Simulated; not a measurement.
# InLi2Au, r2SCAN: a self-consistent calculation at fixed positions

Program: an electronic-structure code (development build), plane waves with its own PAW datasets. The cell is disordered. It was generated, and needn't be a real material.

## Input

Lengths are in Å, energies in eV and positions fractional. Keys for the starting density, mixing and convergence are left out.

```yaml
crystal:
  lattice:
    - [5.020985, 0.646745, -0.57595]
    - [0.672962, 3.771156, 0.824892]
    - [0.08107, -0.59921, 4.019318]
  atoms:
    - { symbol: In, position: [0.36153, 0.34927, 0.68994] }
    - { symbol: Li, position: [0.973298, 0.974266, 0.444947] }
    - { symbol: Au, position: [0.490976, 0.835167, 0.24451] }
    - { symbol: Li, position: [0.863577, 0.433658, 0.904456] }
kpoints:
  mp_grid: { grid: [4, 5, 5], shift: [0.0, 0.5, 0.5] }
magnetization:
  spin_polarized: false
scf:
  occupations: { method: fermi_dirac }
  lower_state_search: "off"
hamiltonian:
  pseudopotentials: { kind: paw }
  xc: r2scan
basis:
  ecutwfc: 500
```

## Result

- Free energy: -19186.6035 eV per cell, -4796.6509 eV per atom (its zero depends on the PAW datasets)
- Energy extrapolated to zero smearing: -19186.5886 eV per cell
- Valence electrons: 38
- k-points at the start of the run: 51
- Spin: not polarised

Electrons near each atom are the smooth valence density's integral over a sphere (radii in Å: In 1.40, Li 1.40, Au 1.40). The spheres may overlap, only waves up to 11 Å⁻¹ are summed, and the values aren't ionic charges.

| Atom | Electrons |
|---|---|
| In 1 | 11.50 |
| Li 2 | 2.67 |
| Au 3 | 17.86 |
| Li 4 | 2.66 |

Long-wave Fourier components of the smooth valence density, as its integral over the cell times exp(-iG·r), in electrons:

| h k l | d, Å | Re | Im |
|---|---|---|---|
| 1 0 0 | 4.864 | -18.5 | -6.61 |
| 0 0 1 | 4.018 | -3.25 | -5.22 |
| 0 1 0 | 3.755 | 1.94 | 4.18 |
| 1 1 0 | 3.476 | -6.93 | -4.71 |
| 1 0 -1 | 3.325 | -3.72 | -4.72 |
| 1 0 1 | 2.911 | 4.54 | 9.96 |
| 0 1 1 | 2.898 | 14.6 | -9.67 |
| 1 -1 0 | 2.639 | 1.03 | 7.33 |
| 1 1 -1 | 2.629 | 12.5 | -6.89 |
| 1 1 1 | 2.628 | -15.4 | -2.14 |
| 0 1 -1 | 2.612 | -15.4 | 11.7 |
| 2 0 0 | 2.432 | 9.49 | 9.06 |
| 1 -1 -1 | 2.370 | -13.3 | -9.35 |
| 2 1 0 | 2.363 | 11.2 | 5.04 |

This state isn't known to be the ground state.
